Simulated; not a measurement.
# ScV, PBE: a self-consistent calculation at fixed positions

Program: an electronic-structure code (development build), plane waves with its own PAW datasets. The system is an isolated atom, molecule or cluster in a periodic box.

## Input

Lengths are in Å, energies in eV and positions fractional. Keys for the starting density, mixing and convergence are left out.

```yaml
crystal:
  lattice:
    - [8.947322, 0.0, 0.0]
    - [0.0, 9.868054, 0.0]
    - [0.0, 0.0, 13.420598]
  atoms:
    - { symbol: Sc, position: [0.224901, 0.014938, 0.709641] }
    - { symbol: V, position: [0.252602, 0.100444, 0.488075] }
kpoints:
  mp_grid: { grid: [1, 1, 1], shift: [0.0, 0.0, 0.0] }
magnetization:
  spin_polarized: false
scf:
  occupations: { method: fermi_dirac }
  lower_state_search: "off"
hamiltonian:
  pseudopotentials: { kind: paw }
  xc: pbe
basis:
  ecutwfc: 420
```

## Result

- Free energy: -5038.0311 eV per cell, -2519.0156 eV per atom (its zero depends on the PAW datasets)
- Energy extrapolated to zero smearing: -5037.6276 eV per cell
- Valence electrons: 24
- k-points at the start of the run: 1
- Spin: not polarised

Electrons near each atom are the smooth valence density's integral over a sphere (radii in Å: Sc 1.40, V 1.40). The spheres may overlap, only waves up to 11 Å⁻¹ are summed, and the values aren't ionic charges.

| Atom | Electrons |
|---|---|
| Sc 1 | 9.25 |
| V 2 | 11.54 |

Long-wave Fourier components of the smooth valence density, as its integral over the cell times exp(-iG·r), in electrons:

| h k l | d, Å | Re | Im |
|---|---|---|---|
| 0 0 1 | 13.421 | -15.3 | 9.25 |
| 0 1 0 | 9.868 | 20.1 | -8.23 |
| 1 0 0 | 8.947 | 1.37 | -22.0 |
| 0 1 1 | 7.950 | -11.7 | 16.0 |
| 0 1 -1 | 7.950 | -12.6 | -1.45 |
| 1 0 1 | 7.445 | 8.17 | 15.7 |
| 1 0 -1 | 7.445 | -8.57 | 12.8 |
| 0 0 2 | 6.710 | 3.40 | -3.09 |
| 1 1 0 | 6.628 | -6.39 | -18.6 |
| 1 -1 0 | 6.628 | 9.01 | -18.5 |
| 1 1 1 | 5.943 | 14.8 | 12.3 |
| 1 1 -1 | 5.943 | -1.49 | 10.3 |
| 1 -1 1 | 5.943 | 0.78 | 13.2 |
| 1 -1 -1 | 5.943 | -14.9 | 9.71 |

This state isn't known to be the ground state.
